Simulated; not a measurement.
# CaAs, PBE: a self-consistent calculation at fixed positions

Program: an electronic-structure code (development build), plane waves with its own PAW datasets. The cell is a known structure type with other elements put in, then strained and with its atoms displaced. It was generated, and needn't be a real material.

## Input

Lengths are in Å, energies in eV and positions fractional. Keys for the starting density, mixing and convergence are left out.

```yaml
crystal:
  lattice:
    - [-0.029574, 2.908453, 2.963642]
    - [3.027423, -0.095331, 3.029398]
    - [3.017905, 2.964691, -0.085813]
  atoms:
    - { symbol: Ca, position: [0.510318, 0.514908, 0.493807] }
    - { symbol: As, position: [0.011377, 0.997396, 0.992326] }
kpoints:
  mp_grid: { grid: [5, 5, 5], shift: [0.5, 0.5, 0.0] }
magnetization:
  spin_polarized: false
scf:
  occupations: { method: fermi_dirac }
  lower_state_search: "off"
hamiltonian:
  pseudopotentials: { kind: paw }
  xc: pbe
basis:
  ecutwfc: 420
```

## Result

- Free energy: -6674.5660 eV per cell, -3337.2830 eV per atom (its zero depends on the PAW datasets)
- Energy extrapolated to zero smearing: -6674.5194 eV per cell
- Valence electrons: 25
- k-points at the start of the run: 63
- Spin: not polarised

Electrons near each atom are the smooth valence density's integral over a sphere (radii in Å: Ca 1.40, As 1.40). The spheres may overlap, only waves up to 11 Å⁻¹ are summed, and the values aren't ionic charges.

| Atom | Electrons |
|---|---|
| Ca 1 | 8.44 |
| As 2 | 13.96 |

Long-wave Fourier components of the smooth valence density, as the integral over the cell of the density times exp(-iG·r), in electrons:

| h k l | d, Å | Re | Im |
|---|---|---|---|
| 0 1 0 | 3.553 | 4.82 | 0.78 |
| 0 0 1 | 3.538 | 4.78 | 0.29 |
| 1 0 0 | 3.450 | 4.74 | -0.38 |
| 1 1 1 | 3.405 | 4.78 | 0.67 |
| 0 1 1 | 3.037 | 15.8 | 0.35 |
| 1 1 0 | 3.037 | 15.7 | -1.45 |
| 1 0 1 | 2.981 | 15.6 | -0.38 |
| 0 1 -1 | 2.183 | 11.7 | -0.78 |
| 1 0 -1 | 2.155 | 11.6 | -1.33 |
| 1 -1 0 | 2.142 | 11.5 | -0.56 |
| 1 2 1 | 2.140 | 11.5 | -0.76 |
| 1 1 2 | 2.114 | 11.4 | 0.00 |
| 2 1 1 | 2.076 | 11.1 | -1.28 |
| 1 1 -1 | 1.855 | 3.36 | -0.05 |

This state isn't known to be the ground state.
